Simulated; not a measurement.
# SrTe5, a composed functional: a self-consistent calculation at fixed positions

Program: an electronic-structure code (development build), plane waves with its own PAW datasets. The cell is a known structure type with other elements put in, at an estimated volume. It was generated, and needn't be a real material.

## Input

Lengths are in Å, energies in eV and positions fractional. Keys for the starting density, mixing and convergence are left out.

```yaml
crystal:
  lattice:
    - [0.0, 0.0, 6.091983]
    - [4.44156, -4.44156, 3.045991]
    - [4.44156, 4.44156, -3.045991]
  atoms:
    - { symbol: Sr, position: [0.0, 0.0, 0.0] }
    - { symbol: Te, position: [0.113, 0.172, 0.398] }
    - { symbol: Te, position: [0.285, 0.602, 0.172] }
    - { symbol: Te, position: [0.887, 0.828, 0.602] }
    - { symbol: Te, position: [0.715, 0.398, 0.828] }
    - { symbol: Te, position: [0.5, 0.0, 0.0] }
kpoints:
  mp_grid: { grid: [2, 2, 2], shift: [0, 0, 0] }
magnetization:
  spin_polarized: false
scf:
  occupations: { method: fermi_dirac }
hamiltonian:
  pseudopotentials: { kind: paw }
  xc:
    exchange: pbe
    correlation: pbe
    exx: { coeff: 0.182, omega: 0.206 }
basis:
  ecutwfc: 420
```

## Result

The hybrid ran on the mesh above. Its free energy and density were then corrected to a 4×3×3 mesh, by adding the change that a PBE run showed between the two meshes.

- Free energy: -38456.3793 eV per cell, -6409.3965 eV per atom (its zero depends on the PAW datasets)
- Valence electrons: 90
- k-points at the start of the run: 4
- Spin: not polarised

Electrons near each atom are the smooth valence density's integral over a sphere (radii in Å: Sr 1.40, Te 1.40). The spheres may overlap, only waves up to 11 Å⁻¹ are summed, and the values aren't ionic charges.

| Atom | Electrons |
|---|---|
| Sr 1 | 8.54 |
| Te 2 | 13.90 |
| Te 3 | 13.90 |
| Te 4 | 13.90 |
| Te 5 | 13.90 |
| Te 6 | 13.92 |

Long-wave Fourier components of the smooth valence density, as its integral over the cell times exp(-iG·r), in electrons:

| h k l | d, Å | Re | Im |
|---|---|---|---|
| 0 0 1 | 6.281 | 12.8 | 0.00 |
| 0 1 0 | 6.281 | 12.8 | 0.00 |
| 1 1 -1 | 5.024 | 8.31 | 0.00 |
| 1 0 0 | 5.024 | 8.31 | 0.00 |
| 1 0 -1 | 5.024 | 8.31 | 0.00 |
| 1 1 0 | 5.024 | 8.31 | 0.00 |
| 0 1 -1 | 4.442 | 0.54 | 0.00 |
| 0 1 1 | 4.442 | 0.54 | 0.00 |
| 1 0 1 | 3.328 | -44.6 | 0.00 |
| 1 0 -2 | 3.328 | 5.69 | 0.00 |
| 1 1 -2 | 3.328 | -44.6 | 0.00 |
| 1 2 0 | 3.328 | -44.6 | 0.00 |
| 1 2 -1 | 3.328 | 5.69 | 0.00 |
| 1 -1 0 | 3.328 | 5.69 | 0.00 |

This state isn't known to be the ground state.
